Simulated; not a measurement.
# LuCu5, PBE: a self-consistent calculation at fixed positions

Program: an electronic-structure code (development build), plane waves with its own PAW datasets. The cell matches entry 1524585 of the Crystallography Open Database, at 1.048 times its volume per atom.

## Input

Lengths are in Å, energies in eV and positions fractional. Keys for the starting density, mixing and convergence are left out.

```yaml
crystal:
  lattice:
    - [0.0, 3.539546, 3.539546]
    - [3.539546, 0.0, 3.539546]
    - [3.539546, 3.539546, 0.0]
  atoms:
    - { symbol: Lu, position: [0.0, 0.0, 0.0] }
    - { symbol: Cu, position: [0.625, 0.625, 0.625] }
    - { symbol: Cu, position: [0.125, 0.625, 0.625] }
    - { symbol: Cu, position: [0.625, 0.625, 0.125] }
    - { symbol: Cu, position: [0.625, 0.125, 0.625] }
    - { symbol: Cu, position: [0.25, 0.25, 0.25] }
kpoints:
  mp_grid: { grid: [5, 5, 5], shift: [0.0, 0.0, 0.0] }
magnetization:
  spin_polarized: false
scf:
  occupations: { method: fermi_dirac }
  lower_state_search: "off"
hamiltonian:
  pseudopotentials: { kind: paw }
  xc: pbe
basis:
  ecutwfc: 420
```

## Result

- Free energy: -47859.3228 eV per cell, -7976.5538 eV per atom (its zero depends on the PAW datasets)
- Energy extrapolated to zero smearing: -47859.2323 eV per cell
- Valence electrons: 120
- k-points at the start of the run: 10
- Spin: not polarised

Electrons near each atom are the smooth valence density's integral over a sphere (radii in Å: Lu 1.40, Cu 1.40). The spheres may overlap, only waves up to 11 Å⁻¹ are summed, and the values aren't ionic charges.

| Atom | Electrons |
|---|---|
| Lu 1 | 22.76 |
| Cu 2 | 18.66 |
| Cu 3 | 18.66 |
| Cu 4 | 18.66 |
| Cu 5 | 18.66 |
| Cu 6 | 18.14 |

Long-wave Fourier components of the smooth valence density, as its integral over the cell times exp(-iG·r), in electrons:

| h k l | d, Å | Re | Im |
|---|---|---|---|
| 0 0 1 | 4.087 | -3.14 | 6.75 |
| 0 1 0 | 4.087 | -3.14 | 6.75 |
| 1 0 0 | 4.087 | -3.14 | 6.75 |
| 1 1 1 | 4.087 | -3.14 | -6.75 |
| 0 1 1 | 3.539 | 3.12 | 0.00 |
| 1 0 1 | 3.539 | 3.12 | 0.00 |
| 1 1 0 | 3.539 | 3.12 | 0.00 |
| 1 2 1 | 2.503 | 28.5 | 0.00 |
| 2 1 1 | 2.503 | 28.5 | 0.00 |
| 0 1 -1 | 2.503 | 28.5 | 0.00 |
| 1 0 -1 | 2.503 | 28.5 | 0.00 |
| 1 1 2 | 2.503 | 28.5 | 0.00 |
| 1 -1 0 | 2.503 | 28.5 | 0.00 |
| 1 2 0 | 2.134 | 30.2 | 28.7 |

This state isn't known to be the ground state.
